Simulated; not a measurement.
# Pd2Au4, PBEsol: a self-consistent calculation at fixed positions

Program: an electronic-structure code (development build), plane waves with its own PAW datasets. The cell is a known structure type with other elements put in, at an estimated volume. It was generated, and needn't be a real material.

## Input

Lengths are in Å, energies in eV and positions fractional. Keys for the starting density, mixing and convergence are left out.

```yaml
crystal:
  lattice:
    - [0.0, 0.0, 5.17875848]
    - [3.47798394, -3.47798394, 2.58937924]
    - [3.47798394, 3.47798394, -2.58937924]
  atoms:
    - { symbol: Pd, position: [0.25, 0.0, 0.0], spin: 1, spin_axis: [-0.63637, 0.12345, -0.76144] }
    - { symbol: Pd, position: [0.75, 0.0, 0.0], spin: 1, spin_axis: [0.29741, 0.58297, 0.7561] }
    - { symbol: Au, position: [0.658, 0.5, 0.816] }
    - { symbol: Au, position: [0.158, 0.184, 0.5] }
    - { symbol: Au, position: [0.342, 0.5, 0.184] }
    - { symbol: Au, position: [0.842, 0.816, 0.5] }
kpoints:
  mp_grid: { grid: [4, 4, 4], shift: [0.0, 0.0, 0.0] }
magnetization:
  noncollinear: true
  spin_orbit: false
scf:
  occupations: { method: fermi_dirac, width: 0.0688 }
hamiltonian:
  pseudopotentials: { kind: paw }
  xc: pbesol
basis:
  ecutwfc: 420
```

## Result

- Free energy: -65838.9879 eV per cell, -10973.1646 eV per atom (its zero depends on the PAW datasets)
- Energy extrapolated to zero smearing: -65838.9483 eV per cell
- Valence electrons: 112
- k-points at the start of the run: 64 (the crystal's symmetry wasn't imposed)
- Spin: spinor wavefunctions, with every site's spin moment under 0.01 μB

Electrons near each atom are the smooth valence density's integral over a sphere (radii in Å: Pd 1.40, Au 1.40). The spheres may overlap, only waves up to 11 Å⁻¹ are summed, and the values aren't ionic charges.

| Atom | Electrons |
|---|---|
| Pd 1 | 17.17 |
| Pd 2 | 17.17 |
| Au 3 | 17.58 |
| Au 4 | 17.58 |
| Au 5 | 17.58 |
| Au 6 | 17.58 |

Long-wave Fourier components of the smooth valence density, as its integral over the cell times exp(-iG·r), in electrons:

| h k l | d, Å | Re | Im |
|---|---|---|---|
| 0 0 1 | 4.919 | 11.5 | 0.00 |
| 0 1 0 | 4.919 | 11.5 | 0.00 |
| 0 1 1 | 3.478 | 4.56 | 0.00 |
| 0 1 -1 | 3.478 | 4.56 | 0.00 |
| 1 0 1 | 2.667 | -31.9 | 0.00 |
| 1 0 -2 | 2.667 | 31.9 | 0.00 |
| 1 1 1 | 2.667 | 31.9 | 0.00 |
| 1 1 -2 | 2.667 | -31.9 | 0.00 |
| 1 2 0 | 2.667 | -31.9 | 0.00 |
| 1 2 -1 | 2.667 | 31.9 | 0.00 |
| 1 -1 0 | 2.667 | 31.9 | 0.00 |
| 1 -1 -1 | 2.667 | -31.9 | 0.00 |
| 2 1 -1 | 2.589 | 20.1 | 0.00 |
| 0 0 2 | 2.459 | 25.5 | 0.00 |

This state isn't known to be the ground state.
